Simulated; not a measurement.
# Ni8F16, a composed functional: a self-consistent calculation at fixed positions

Program: an electronic-structure code (development build), plane waves with its own PAW datasets. The cell is strained, with displaced atoms. It was generated, and needn't be a real material.

## Input

Lengths are in Å, energies in eV and positions fractional. Keys for the starting density, mixing and convergence are left out.

```yaml
crystal:
  lattice:
    - [4.814177, -0.01011, -6.366757]
    - [0.028965, 4.710876, 0.029466]
    - [4.59426, 0.068041, 6.20092]
  atoms:
    - { symbol: Ni, position: [0.010293, 0.955971, 0.999947] }
    - { symbol: Ni, position: [0.49668, 0.013573, 0.520609] }
    - { symbol: Ni, position: [0.277522, 0.997596, 0.758053] }
    - { symbol: Ni, position: [0.774805, 0.012321, 0.234002] }
    - { symbol: Ni, position: [0.12807, 0.522524, 0.372355] }
    - { symbol: Ni, position: [0.637211, 0.507307, 0.881634] }
    - { symbol: Ni, position: [0.378692, 0.523122, 0.12482] }
    - { symbol: Ni, position: [0.858976, 0.465307, 0.620403] }
    - { symbol: F, position: [0.146876, 0.287714, 0.150451] }
    - { symbol: F, position: [0.64514, 0.272899, 0.634788] }
    - { symbol: F, position: [0.409171, 0.311346, 0.903457] }
    - { symbol: F, position: [0.886885, 0.306702, 0.398614] }
    - { symbol: F, position: [0.456691, 0.817126, 0.717803] }
    - { symbol: F, position: [0.24665, 0.790814, 0.982351] }
    - { symbol: F, position: [0.95404, 0.813193, 0.224174] }
    - { symbol: F, position: [0.736616, 0.810548, 0.4747] }
    - { symbol: F, position: [0.345903, 0.701148, 0.357757] }
    - { symbol: F, position: [0.102972, 0.698158, 0.607379] }
    - { symbol: F, position: [0.864316, 0.670427, 0.868271] }
    - { symbol: F, position: [0.59422, 0.710535, 0.098754] }
    - { symbol: F, position: [0.252773, 0.187446, 0.520701] }
    - { symbol: F, position: [0.019998, 0.22412, 0.764161] }
    - { symbol: F, position: [0.779361, 0.171488, 0.020557] }
    - { symbol: F, position: [0.507051, 0.175947, 0.257887] }
kpoints:
  mp_grid: { grid: [3, 4, 3], shift: [0.0, 0.5, 0.5] }
magnetization:
  spin_polarized: false
scf:
  occupations: { method: fermi_dirac }
  lower_state_search: "off"
hamiltonian:
  pseudopotentials: { kind: paw }
  xc: { exchange: { rpbe: 0.5, b88: 0.5 }, correlation: pbe }
basis:
  ecutwfc: 420
```

## Result

- Free energy: -59720.2829 eV per cell, -2488.3451 eV per atom (its zero depends on the PAW datasets)
- Energy extrapolated to zero smearing: -59719.8422 eV per cell
- Valence electrons: 256
- k-points at the start of the run: 18
- Spin: not polarised

Electrons near each atom are the smooth valence density's integral over a sphere (radii in Å: Ni 1.38, F 0.96). The spheres may overlap, only waves up to 11 Å⁻¹ are summed, and the values aren't ionic charges.

| Atom | Electrons |
|---|---|
| Ni 1 | 17.49 |
| Ni 2 | 17.92 |
| Ni 3 | 17.88 |
| Ni 4 | 18.27 |
| Ni 5 | 17.44 |
| Ni 6 | 17.36 |
| Ni 7 | 17.80 |
| Ni 8 | 17.77 |
| F 9 | 6.66 |
| F 10 | 6.76 |
| F 11 | 6.69 |
| F 12 | 6.71 |
| F 13 | 6.78 |
| F 14 | 6.75 |
| F 15 | 6.79 |
| F 16 | 6.66 |
| F 17 | 6.69 |
| F 18 | 6.66 |
| F 19 | 6.72 |
| F 20 | 6.70 |
| F 21 | 6.70 |
| F 22 | 6.69 |
| F 23 | 6.74 |
| F 24 | 6.65 |

Long-wave Fourier components of the smooth valence density, as its integral over the cell times exp(-iG·r), in electrons:

| h k l | d, Å | Re | Im |
|---|---|---|---|
| 1 0 0 | 7.658 | -0.71 | 0.00 |
| 0 0 1 | 7.404 | 3.21 | 0.22 |
| 1 0 -1 | 6.280 | -0.63 | 7.22 |
| 0 1 0 | 4.710 | 2.78 | 3.49 |
| 1 0 1 | 4.702 | -0.67 | -5.50 |
| 1 1 0 | 4.017 | 4.84 | -0.56 |
| 1 -1 0 | 4.008 | -10.1 | -3.10 |
| 0 1 1 | 4.006 | 4.44 | 9.39 |
| 0 1 -1 | 3.943 | -4.45 | 8.41 |
| 2 0 -1 | 3.876 | 1.48 | 0.41 |
| 2 0 0 | 3.829 | -3.94 | 13.5 |
| 1 -1 -1 | 3.792 | 1.92 | 8.02 |
| 1 0 -2 | 3.776 | -4.31 | -3.11 |
| 1 1 -1 | 3.745 | -5.77 | 9.58 |

This state isn't known to be the ground state.
